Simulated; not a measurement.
# Sr2Ag2Na2, a composed functional: a self-consistent calculation at fixed positions

Program: an electronic-structure code (development build), plane waves with its own PAW datasets. The cell is a known structure type with other elements put in, then strained and with its atoms displaced. It was generated, and needn't be a real material.

## Input

Lengths are in Å, energies in eV and positions fractional. Keys for the starting density, mixing and convergence are left out.

```yaml
crystal:
  lattice:
    - [4.807149, 0.07331, -0.156778]
    - [-2.340086, 4.073457, 0.10246]
    - [-0.272658, 0.048338, 8.061804]
  atoms:
    - { symbol: Sr, position: [0.048504, 0.954347, 0.008754] }
    - { symbol: Sr, position: [0.970771, 0.006514, 0.506691] }
    - { symbol: Ag, position: [0.375729, 0.666299, 0.266092] }
    - { symbol: Ag, position: [0.723384, 0.314152, 0.744618] }
    - { symbol: Na, position: [0.334994, 0.660433, 0.752505] }
    - { symbol: Na, position: [0.66903, 0.350173, 0.299376] }
kpoints:
  mp_grid: { grid: [4, 5, 3], shift: [0.0, 0.0, 0.5] }
magnetization:
  spin_polarized: false
scf:
  occupations: { method: gaussian, width: 0.1097 }
  lower_state_search: "off"
hamiltonian:
  pseudopotentials: { kind: paw }
  xc: { exchange: { slater: 0.43, rpbe: 0.57 }, correlation: pbe }
basis:
  ecutwfc: 420
```

## Result

- Free energy: -24951.9323 eV per cell, -4158.6554 eV per atom (its zero depends on the PAW datasets)
- Energy extrapolated to zero smearing: -24951.9237 eV per cell
- Valence electrons: 76
- k-points at the start of the run: 31
- Spin: not polarised

Electrons near each atom are the smooth valence density's integral over a sphere (radii in Å: Sr 1.40, Ag 1.40, Na 1.40). The spheres may overlap, only waves up to 11 Å⁻¹ are summed, and the values aren't ionic charges.

| Atom | Electrons |
|---|---|
| Sr 1 | 8.01 |
| Sr 2 | 8.07 |
| Ag 3 | 18.09 |
| Ag 4 | 18.08 |
| Na 5 | 8.52 |
| Na 6 | 8.55 |

Long-wave Fourier components of the smooth valence density, as its integral over the cell times exp(-iG·r), in electrons:

| h k l | d, Å | Re | Im |
|---|---|---|---|
| 0 0 1 | 8.048 | -4.89 | 0.37 |
| 1 0 0 | 4.201 | -8.59 | 3.69 |
| 0 1 0 | 4.108 | -9.71 | 0.94 |
| 1 -1 0 | 4.088 | -11.9 | 4.31 |
| 0 0 2 | 4.024 | -30.8 | 5.31 |
| 1 0 -1 | 3.805 | 14.5 | -11.8 |
| 1 -1 -1 | 3.742 | -8.07 | 5.50 |
| 0 1 1 | 3.679 | 16.0 | 4.52 |
| 1 0 1 | 3.648 | -10.2 | 3.22 |
| 0 1 -1 | 3.639 | -12.1 | 1.19 |
| 1 -1 1 | 3.555 | 9.33 | -12.0 |
| 1 0 -2 | 2.984 | 26.2 | 1.23 |
| 1 -1 -2 | 2.963 | 26.7 | -5.23 |
| 0 1 2 | 2.894 | 26.1 | -3.39 |

This state isn't known to be the ground state.
